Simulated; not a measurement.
# Sn2O4, r2SCAN with spin-orbit coupling: a self-consistent calculation at fixed positions

Program: an electronic-structure code (development build), plane waves with its own PAW datasets. The cell is strained, with displaced atoms. It was generated, and needn't be a real material.

## Input

Lengths are in Å, energies in eV and positions fractional. Keys for the starting density, mixing and convergence are left out.

```yaml
crystal:
  lattice:
    - [4.768983, -0.155124, 0.00459]
    - [-0.155124, 4.427897, -0.060144]
    - [0.003087, -0.040449, 3.241509]
  atoms:
    - { symbol: Sn, position: [0.987036, 0.973138, 0.005942] }
    - { symbol: Sn, position: [0.476778, 0.496623, 0.499784] }
    - { symbol: O, position: [0.324115, 0.30861, 0.989655] }
    - { symbol: O, position: [0.233336, 0.812489, 0.45883] }
    - { symbol: O, position: [0.677849, 0.694194, 0.952315] }
    - { symbol: O, position: [0.842574, 0.173569, 0.425202] }
kpoints:
  mp_grid: { grid: [4, 4, 6], shift: [0.5, 0.0, 0.5] }
magnetization:
  noncollinear: true
  spin_orbit: true
scf:
  occupations: { method: fermi_dirac }
hamiltonian:
  pseudopotentials: { kind: paw_fr }
  xc: r2scan
basis:
  ecutwfc: 500
```

## Result

- Free energy: -14329.3148 eV per cell, -2388.2191 eV per atom (its zero depends on the PAW datasets)
- Energy extrapolated to zero smearing: -14329.3148 eV per cell
- Valence electrons: 52
- k-points at the start of the run: 48
- Spin: spinor wavefunctions, with every site's spin moment under 0.01 μB

Electrons near each atom are the smooth valence density's integral over a sphere (radii in Å: Sn 1.40, O 0.95). The spheres may overlap, only waves up to 11 Å⁻¹ are summed, and the values aren't ionic charges.

| Atom | Electrons |
|---|---|
| Sn 1 | 13.23 |
| Sn 2 | 13.13 |
| O 3 | 5.91 |
| O 4 | 5.86 |
| O 5 | 5.94 |
| O 6 | 5.89 |

Long-wave Fourier components of the smooth valence density, as its integral over the cell times exp(-iG·r), in electrons:

| h k l | d, Å | Re | Im |
|---|---|---|---|
| 1 0 0 | 4.761 | -1.18 | -1.52 |
| 0 1 0 | 4.419 | 0.66 | 1.72 |
| 1 -1 0 | 3.354 | 20.3 | 2.30 |
| 0 0 1 | 3.241 | 0.46 | -2.01 |
| 1 1 0 | 3.135 | 19.0 | 1.74 |
| 1 0 1 | 2.680 | 8.00 | 0.34 |
| 1 0 -1 | 2.678 | 8.67 | 4.51 |
| 0 1 -1 | 2.646 | 9.80 | 2.85 |
| 0 1 1 | 2.582 | 6.46 | -1.23 |
| 2 0 0 | 2.380 | 2.99 | 5.68 |
| 1 -1 1 | 2.354 | 13.1 | 0.23 |
| 1 -1 -1 | 2.307 | 11.0 | -5.30 |
| 1 1 -1 | 2.274 | -11.8 | 5.67 |
| 1 1 1 | 2.233 | -11.1 | -1.65 |

This state isn't known to be the ground state.
